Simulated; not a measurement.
# Ba2Sb2Li2, r2SCAN: a self-consistent calculation at fixed positions

Program: an electronic-structure code (development build), plane waves with its own PAW datasets. The cell is strained, with displaced atoms. It was generated, and needn't be a real material.

## Input

Lengths are in Å, energies in eV and positions fractional. Keys for the starting density, mixing and convergence are left out.

```yaml
crystal:
  lattice:
    - [4.757826, -0.006212, 0.009944]
    - [-2.384293, 4.156998, 0.040297]
    - [0.018299, 0.096194, 8.826118]
  atoms:
    - { symbol: Ba, position: [0.034755, 0.046046, 0.99935] }
    - { symbol: Ba, position: [0.969199, 0.043787, 0.501789] }
    - { symbol: Sb, position: [0.658525, 0.322715, 0.265462] }
    - { symbol: Sb, position: [0.312175, 0.638411, 0.753891] }
    - { symbol: Li, position: [0.293474, 0.626286, 0.251431] }
    - { symbol: Li, position: [0.621239, 0.335914, 0.748615] }
kpoints:
  mp_grid: { grid: [5, 4, 2], shift: [0.0, 0.5, 0.0] }
magnetization:
  spin_polarized: false
scf:
  occupations: { method: fermi_dirac, width: 0.0103 }
  lower_state_search: "off"
hamiltonian:
  pseudopotentials: { kind: paw }
  xc: r2scan
basis:
  ecutwfc: 500
```

## Result

- Free energy: -25343.6362 eV per cell, -4223.9394 eV per atom (its zero depends on the PAW datasets)
- Energy extrapolated to zero smearing: -25343.6362 eV per cell
- Valence electrons: 56
- k-points at the start of the run: 20
- Spin: not polarised

Electrons near each atom are the smooth valence density's integral over a sphere (radii in Å: Ba 1.40, Sb 1.40, Li 1.40). The spheres may overlap, only waves up to 11 Å⁻¹ are summed, and the values aren't ionic charges.

| Atom | Electrons |
|---|---|
| Ba 1 | 7.38 |
| Ba 2 | 7.40 |
| Sb 3 | 13.30 |
| Sb 4 | 13.31 |
| Li 5 | 2.74 |
| Li 6 | 2.76 |

Long-wave Fourier components of the smooth valence density, as the integral over the cell of the density times exp(-iG·r), in electrons:

| h k l | d, Å | Re | Im |
|---|---|---|---|
| 0 0 1 | 8.825 | -1.08 | 0.19 |
| 0 0 2 | 4.412 | -16.1 | 2.75 |
| 0 1 0 | 4.153 | -4.52 | -4.83 |
| 1 -1 0 | 4.133 | -2.33 | 2.92 |
| 1 0 0 | 4.124 | -2.02 | -1.68 |
| 0 1 1 | 3.790 | -14.2 | -0.68 |
| 1 0 1 | 3.757 | 15.8 | -2.22 |
| 1 -1 -1 | 3.753 | 15.7 | -1.89 |
| 1 -1 1 | 3.733 | -13.7 | 0.49 |
| 0 1 -1 | 3.727 | 14.5 | 2.79 |
| 1 0 -1 | 3.715 | -14.7 | -3.85 |
| 0 1 2 | 3.058 | 20.0 | -1.72 |
| 1 0 2 | 3.035 | 15.9 | 0.21 |
| 1 -1 -2 | 3.027 | 15.5 | 2.77 |

This state isn't known to be the ground state.
